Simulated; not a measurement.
# YbBiAu, a composed functional: a self-consistent calculation at fixed positions

Program: an electronic-structure code (development build), plane waves with its own PAW datasets. The cell is strained, with displaced atoms. It was generated, and needn't be a real material.

## Input

Lengths are in Å, energies in eV and positions fractional. Keys for the starting density, mixing and convergence are left out.

```yaml
crystal:
  lattice:
    - [-0.079009, 3.582078, 3.686156]
    - [3.279314, 0.124791, 3.482356]
    - [3.335046, 3.434009, 0.06906]
  atoms:
    - { symbol: Yb, position: [0.202445, 0.210649, 0.295388] }
    - { symbol: Bi, position: [0.487414, 0.496003, 0.447985] }
    - { symbol: Au, position: [0.975421, 0.060628, 0.043766] }
kpoints:
  mp_grid: { grid: [3, 3, 3], shift: [0, 0, 0] }
magnetization:
  spin_polarized: false
scf:
  occupations: { method: gaussian, width: 0.0261 }
hamiltonian:
  pseudopotentials: { kind: paw }
  xc:
    exchange: pbe
    correlation: pbe
    exx: { coeff: 0.264, omega: 0.212 }
basis:
  ecutwfc: 420
```

## Result

The hybrid ran on the mesh above. Its free energy and density were then corrected to a 4×5×5 mesh, by adding the change that a PBE run showed between the two meshes.

- Free energy: -39346.4963 eV per cell, -13115.4988 eV per atom (its zero depends on the PAW datasets)
- Valence electrons: 58
- k-points at the start of the run: 14
- Spin: not polarised

Electrons near each atom are the smooth valence density's integral over a sphere (radii in Å: Yb 1.40, Bi 1.40, Au 1.40). The spheres may overlap, only waves up to 11 Å⁻¹ are summed, and the values aren't ionic charges.

| Atom | Electrons |
|---|---|
| Yb 1 | 22.35 |
| Bi 2 | 13.03 |
| Au 3 | 17.90 |

Long-wave Fourier components of the smooth valence density, as its integral over the cell times exp(-iG·r), in electrons:

| h k l | d, Å | Re | Im |
|---|---|---|---|
| 1 0 0 | 4.137 | 9.63 | -16.9 |
| 1 1 1 | 4.013 | -1.59 | 7.06 |
| 0 0 1 | 3.916 | -1.21 | -25.1 |
| 0 1 0 | 3.833 | 7.67 | -23.5 |
| 1 1 0 | 3.539 | 6.76 | -11.5 |
| 1 0 1 | 3.438 | 3.50 | 1.73 |
| 0 1 1 | 3.345 | 0.92 | -4.17 |
| 2 1 1 | 2.568 | 27.7 | 7.65 |
| 1 0 -1 | 2.479 | 27.0 | 10.6 |
| 1 -1 0 | 2.403 | 28.1 | 5.83 |
| 1 1 2 | 2.392 | 25.0 | -2.77 |
| 1 2 1 | 2.385 | 23.4 | 2.32 |
| 0 1 -1 | 2.376 | 26.8 | 4.49 |
| 2 1 0 | 2.191 | -6.73 | 7.18 |

This state isn't known to be the ground state.
